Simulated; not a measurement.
# Pb3La, PBEsol with spin-orbit coupling: a self-consistent calculation at fixed positions

Program: an electronic-structure code (development build), plane waves with its own PAW datasets. The cell matches entry 1539054 of the Crystallography Open Database, at 0.982 times its volume per atom.

## Input

Lengths are in Å, energies in eV and positions fractional. Keys for the starting density, mixing and convergence are left out.

```yaml
crystal:
  lattice:
    - [4.87369535, 0.0, 0.0]
    - [0.0, 4.87369535, 0.0]
    - [0.0, 0.0, 4.87369535]
  atoms:
    - { symbol: Pb, position: [0.0, 0.5, 0.5] }
    - { symbol: Pb, position: [0.5, 0.0, 0.5] }
    - { symbol: Pb, position: [0.5, 0.5, 0.0] }
    - { symbol: La, position: [0.0, 0.0, 0.0] }
kpoints:
  mp_grid: { grid: [4, 4, 4], shift: [0.0, 0.0, 0.0] }
magnetization:
  noncollinear: true
  spin_orbit: true
scf:
  occupations: { method: fermi_dirac, width: 0.0232 }
hamiltonian:
  pseudopotentials: { kind: paw_fr }
  xc: pbesol
basis:
  ecutwfc: 420
```

## Result

- Free energy: -41546.7398 eV per cell, -10386.6850 eV per atom (its zero depends on the PAW datasets)
- Energy extrapolated to zero smearing: -41546.7369 eV per cell
- Valence electrons: 53
- k-points at the start of the run: 10
- Spin: spinor wavefunctions, with every site's spin moment under 0.01 μB

Electrons near each atom are the smooth valence density's integral over a sphere (radii in Å: Pb 1.40, La 1.40). The spheres may overlap, only waves up to 11 Å⁻¹ are summed, and the values aren't ionic charges.

| Atom | Electrons |
|---|---|
| Pb 1 | 12.11 |
| Pb 2 | 12.11 |
| Pb 3 | 12.11 |
| La 4 | 8.21 |

Long-wave Fourier components of the smooth valence density, as its integral over the cell times exp(-iG·r), in electrons:

| h k l | d, Å | Re | Im |
|---|---|---|---|
| 0 0 1 | 4.874 | -3.61 | 0.00 |
| 0 1 0 | 4.874 | -3.61 | 0.00 |
| 1 0 0 | 4.874 | -3.61 | 0.00 |
| 0 1 1 | 3.446 | -3.71 | 0.00 |
| 0 1 -1 | 3.446 | -3.71 | 0.00 |
| 1 0 1 | 3.446 | -3.71 | 0.00 |
| 1 0 -1 | 3.446 | -3.71 | 0.00 |
| 1 1 0 | 3.446 | -3.71 | 0.00 |
| 1 -1 0 | 3.446 | -3.71 | 0.00 |
| 1 1 1 | 2.814 | 24.4 | 0.00 |
| 1 1 -1 | 2.814 | 24.4 | 0.00 |
| 1 -1 1 | 2.814 | 24.4 | 0.00 |
| 1 -1 -1 | 2.814 | 24.4 | 0.00 |
| 0 0 2 | 2.437 | 20.0 | 0.00 |

This state isn't known to be the ground state.
